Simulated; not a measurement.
# B3BiO6, r2SCAN: a self-consistent calculation at fixed positions

Program: an electronic-structure code (development build), plane waves with its own PAW datasets. The cell is strained, with displaced atoms. It was generated, and needn't be a real material.

## Input

Lengths are in Å, energies in eV and positions fractional. Keys for the starting density, mixing and convergence are left out.

```yaml
crystal:
  lattice:
    - [3.625535, 2.529057, -0.081462]
    - [3.573799, -2.455323, 0.047859]
    - [1.802438, 0.180492, -6.33485]
  atoms:
    - { symbol: B, position: [0.710659, 0.290471, 0.499133] }
    - { symbol: B, position: [0.310522, 0.192142, 0.30819] }
    - { symbol: B, position: [0.798846, 0.690571, 0.694594] }
    - { symbol: Bi, position: [0.003023, 0.992092, 0.003653] }
    - { symbol: O, position: [0.396049, 0.31349, 0.451987] }
    - { symbol: O, position: [0.694876, 0.606168, 0.548592] }
    - { symbol: O, position: [0.498074, 0.081374, 0.125807] }
    - { symbol: O, position: [0.914834, 0.502054, 0.87613] }
    - { symbol: O, position: [0.797701, 0.025111, 0.680622] }
    - { symbol: O, position: [0.978962, 0.21003, 0.313934] }
kpoints:
  mp_grid: { grid: [5, 5, 3], shift: [0.5, 0.0, 0.5] }
magnetization:
  spin_polarized: false
scf:
  occupations: { method: fermi_dirac }
  lower_state_search: "off"
hamiltonian:
  pseudopotentials: { kind: paw }
  xc: r2scan
basis:
  ecutwfc: 500
```

## Result

- Free energy: -16299.3420 eV per cell, -1629.9342 eV per atom (its zero depends on the PAW datasets)
- Energy extrapolated to zero smearing: -16299.3420 eV per cell
- Valence electrons: 60
- k-points at the start of the run: 38
- Spin: not polarised

Electrons near each atom are the smooth valence density's integral over a sphere (radii in Å: B 1.15, Bi 1.40, O 0.95). The spheres may overlap, only waves up to 11 Å⁻¹ are summed, and the values aren't ionic charges.

| Atom | Electrons |
|---|---|
| B 1 | 4.98 |
| B 2 | 5.31 |
| B 3 | 5.15 |
| Bi 4 | 12.66 |
| O 5 | 6.03 |
| O 6 | 6.08 |
| O 7 | 5.95 |
| O 8 | 5.87 |
| O 9 | 5.97 |
| O 10 | 6.01 |

Long-wave Fourier components of the smooth valence density, as the integral over the cell of the density times exp(-iG·r), in electrons:

| h k l | d, Å | Re | Im |
|---|---|---|---|
| 0 0 1 | 6.320 | 1.05 | -0.36 |
| 1 0 0 | 4.051 | 9.47 | 11.4 |
| 0 1 0 | 4.030 | 9.12 | -10.9 |
| 1 0 1 | 3.780 | 1.68 | 1.11 |
| 0 1 1 | 3.599 | 1.74 | -1.21 |
| 1 1 1 | 3.465 | 1.62 | 0.07 |
| 1 1 0 | 3.458 | 0.11 | 0.05 |
| 0 1 -1 | 3.227 | 20.6 | 8.31 |
| 0 0 2 | 3.160 | 9.09 | -0.59 |
| 1 0 -1 | 3.132 | 20.1 | -7.66 |
| 1 0 2 | 2.783 | 4.83 | 7.08 |
| 1 1 2 | 2.742 | 10.3 | 0.15 |
| 1 1 -1 | 2.731 | 4.12 | -0.05 |
| 0 1 2 | 2.646 | 4.24 | -7.31 |

This state isn't known to be the ground state.
